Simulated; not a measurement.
# OCH3, PBE: a self-consistent calculation at fixed positions

Program: an electronic-structure code (development build), plane waves with its own PAW datasets. The system is an isolated atom, molecule or cluster in a periodic box.

## Input

Lengths are in Å, energies in eV and positions fractional. Keys for the starting density, mixing and convergence are left out.

```yaml
crystal:
  lattice:
    - [11.813475, 0.0, 0.0]
    - [0.0, 11.225876, 0.0]
    - [0.0, 0.0, 11.120188]
  atoms:
    - { symbol: O, position: [0.417554108, 0.58538869, 0.550273682], spin: 1.0 }
    - { symbol: C, position: [0.497102305, 0.491386244, 0.518330194] }
    - { symbol: H, position: [0.582445892, 0.520380242, 0.535598922] }
    - { symbol: H, position: [0.479938752, 0.41461131, 0.573995573] }
    - { symbol: H, position: [0.488776145, 0.469560252, 0.426004427] }
kpoints:
  mp_grid: { grid: [1, 1, 1], shift: [0.0, 0.0, 0.0] }
magnetization:
  spin_polarized: true
scf:
  occupations: { method: fermi_dirac }
hamiltonian:
  pseudopotentials: { kind: paw }
  xc: pbe
basis:
  ecutwfc: 420
```

## Result

- Free energy: -863.4641 eV per cell, -172.6928 eV per atom (its zero depends on the PAW datasets)
- Energy extrapolated to zero smearing: -863.4457 eV per cell
- Valence electrons: 13
- k-points at the start of the run: 1
- Spin: collinear
- Total spin moment of the cell: about 1.0 μB

Electrons near each atom are the smooth valence density's integral over a sphere (radii in Å: O 0.95, C 1.06, H 0.66). The spheres may overlap, only waves up to 11 Å⁻¹ are summed, and the values aren't ionic charges. The spin moments are the program's own, from other spheres that don't overlap.

| Atom | Electrons | Spin moment, μB |
|---|---|---|
| O 1 | 5.48 | 0.58 |
| C 2 | 4.72 | 0.00 |
| H 3 | 0.88 | 0.02 |
| H 4 | 0.87 | 0.03 |
| H 5 | 0.92 | 0.00 |

Long-wave Fourier components of the smooth valence density, as its integral over the cell times exp(-iG·r), in electrons:

| h k l | d, Å | Re | Im |
|---|---|---|---|
| 1 0 0 | 11.813 | -11.7 | -2.82 |
| 0 1 0 | 11.226 | -11.6 | 2.39 |
| 0 0 1 | 11.120 | -12.0 | 2.51 |
| 1 1 0 | 8.138 | 11.9 | 0.39 |
| 1 -1 0 | 8.138 | 9.05 | 4.22 |
| 1 0 1 | 8.097 | 11.7 | 0.41 |
| 1 0 -1 | 8.097 | 9.99 | 4.76 |
| 0 1 1 | 7.900 | 9.89 | -4.35 |
| 0 1 -1 | 7.900 | 11.6 | -0.10 |
| 1 1 1 | 6.567 | -11.0 | 1.95 |
| 1 1 -1 | 6.567 | -11.0 | -2.61 |
| 1 -1 1 | 6.567 | -9.78 | -2.48 |
| 1 -1 -1 | 6.567 | -7.02 | -5.31 |
| 2 0 0 | 5.907 | 8.37 | 4.58 |

This state isn't known to be the ground state.
